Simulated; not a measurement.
# C2Cs2Pd, a composed functional: a self-consistent calculation at fixed positions

Program: an electronic-structure code (development build), plane waves with its own PAW datasets. The cell is a known structure type with other elements put in, then strained and with its atoms displaced. It was generated, and needn't be a real material.

## Input

Lengths are in Å, energies in eV and positions fractional. Keys for the starting density, mixing and convergence are left out.

```yaml
crystal:
  lattice:
    - [5.569247, -0.022945, -0.054905]
    - [-2.804494, 5.035971, 0.070194]
    - [-0.050998, 0.045841, 5.150731]
  atoms:
    - { symbol: C, position: [0.978428, 0.994876, 0.391704] }
    - { symbol: C, position: [0.018056, 0.030429, 0.628833] }
    - { symbol: Cs, position: [0.34596, 0.67281, 0.274355] }
    - { symbol: Cs, position: [0.653284, 0.321598, 0.739272] }
    - { symbol: Pd, position: [0.995984, 0.001229, 0.989843], spin: 1.0 }
kpoints:
  mp_grid: { grid: [2, 2, 2], shift: [0, 0, 0] }
magnetization:
  spin_polarized: true
scf:
  occupations: { method: methfessel_paxton, width: 0.0282 }
hamiltonian:
  pseudopotentials: { kind: paw }
  xc:
    exchange: pbe
    correlation: pbe
    exx: { coeff: 0.245, omega: 0.239 }
basis:
  ecutwfc: 420
```

## Result

The hybrid ran on the mesh above. Its free energy and density were then corrected to a 4×4×4 mesh, by adding the change that a PBE run showed between the two meshes.

- Free energy: -18828.0347 eV per cell, -3765.6069 eV per atom (its zero depends on the PAW datasets)
- Valence electrons: 44
- k-points at the start of the run: 8
- Spin: collinear, with every site's spin moment under 0.01 μB

Electrons near each atom are the smooth valence density's integral over a sphere (radii in Å: C 1.06, Cs 1.40, Pd 1.40). The spheres may overlap, only waves up to 11 Å⁻¹ are summed, and the values aren't ionic charges.

| Atom | Electrons |
|---|---|
| C 1 | 4.30 |
| C 2 | 4.46 |
| Cs 3 | 6.70 |
| Cs 4 | 6.70 |
| Pd 5 | 17.73 |

Long-wave Fourier components of the smooth valence density, as its integral over the cell times exp(-iG·r), in electrons:

| h k l | d, Å | Re | Im |
|---|---|---|---|
| 0 0 1 | 5.149 | 9.14 | 1.38 |
| 0 1 0 | 5.024 | 17.0 | -0.75 |
| 1 -1 0 | 4.887 | 16.6 | 1.20 |
| 1 0 0 | 4.854 | 15.5 | 0.44 |
| 0 1 1 | 3.627 | 17.4 | 1.07 |
| 1 -1 -1 | 3.591 | 2.38 | -1.24 |
| 0 1 -1 | 3.565 | 1.88 | -1.28 |
| 1 0 -1 | 3.548 | 15.7 | -0.53 |
| 1 0 1 | 3.517 | 3.46 | 1.58 |
| 1 -1 1 | 3.500 | 16.3 | 0.74 |
| 1 -2 0 | 2.880 | 21.0 | 1.03 |
| 1 1 0 | 2.860 | 20.7 | 0.01 |
| 2 -1 0 | 2.784 | 20.0 | 1.00 |
| 0 0 2 | 2.575 | 6.56 | 1.65 |

This state isn't known to be the ground state.
